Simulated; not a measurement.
# Lu2Ni4, r2SCAN: a self-consistent calculation at fixed positions

Program: an electronic-structure code (development build), plane waves with its own PAW datasets. The cell is a known structure type with other elements put in, at an estimated volume. It was generated, and needn't be a real material.

## Input

Lengths are in Å, energies in eV and positions fractional. Keys for the starting density, mixing and convergence are left out.

```yaml
crystal:
  lattice:
    - [0.0, 3.541712, 3.541712]
    - [3.541712, 0.0, 3.541712]
    - [3.541712, 3.541712, 0.0]
  atoms:
    - { symbol: Lu, position: [0.0, 0.0, 0.0] }
    - { symbol: Lu, position: [0.25, 0.25, 0.25] }
    - { symbol: Ni, position: [0.625, 0.625, 0.625] }
    - { symbol: Ni, position: [0.125, 0.625, 0.625] }
    - { symbol: Ni, position: [0.625, 0.625, 0.125] }
    - { symbol: Ni, position: [0.625, 0.125, 0.625] }
kpoints:
  mp_grid: { grid: [5, 5, 5], shift: [0.0, 0.0, 0.0] }
magnetization:
  spin_polarized: false
scf:
  occupations: { method: fermi_dirac, width: 0.0898 }
  lower_state_search: "off"
hamiltonian:
  pseudopotentials: { kind: paw }
  xc: r2scan
basis:
  ecutwfc: 500
```

## Result

- Free energy: -52871.4075 eV per cell, -8811.9012 eV per atom (its zero depends on the PAW datasets)
- Energy extrapolated to zero smearing: -52871.3513 eV per cell
- Valence electrons: 122
- k-points at the start of the run: 10
- Spin: not polarised

Electrons near each atom are the smooth valence density's integral over a sphere (radii in Å: Lu 1.40, Ni 1.38). The spheres may overlap, only waves up to 11 Å⁻¹ are summed, and the values aren't ionic charges.

| Atom | Electrons |
|---|---|
| Lu 1 | 22.90 |
| Lu 2 | 22.90 |
| Ni 3 | 17.81 |
| Ni 4 | 17.81 |
| Ni 5 | 17.81 |
| Ni 6 | 17.81 |

Long-wave Fourier components of the smooth valence density, as its integral over the cell times exp(-iG·r), in electrons:

| h k l | d, Å | Re | Im |
|---|---|---|---|
| 0 0 1 | 4.090 | -1.82 | 1.82 |
| 0 1 0 | 4.090 | -1.82 | 1.82 |
| 1 0 0 | 4.090 | -1.82 | 1.82 |
| 1 1 1 | 4.090 | -1.82 | -1.82 |
| 0 1 -1 | 2.504 | 30.5 | 0.00 |
| 1 0 -1 | 2.504 | 30.5 | 0.00 |
| 1 1 2 | 2.504 | 30.5 | 0.00 |
| 1 2 1 | 2.504 | 30.5 | 0.00 |
| 1 -1 0 | 2.504 | 30.5 | 0.00 |
| 2 1 1 | 2.504 | 30.5 | 0.00 |
| 0 1 2 | 2.136 | 29.0 | 29.0 |
| 0 2 1 | 2.136 | 29.0 | 29.0 |
| 1 0 2 | 2.136 | 29.0 | 29.0 |
| 1 1 -1 | 2.136 | 29.0 | -29.0 |

This state isn't known to be the ground state.
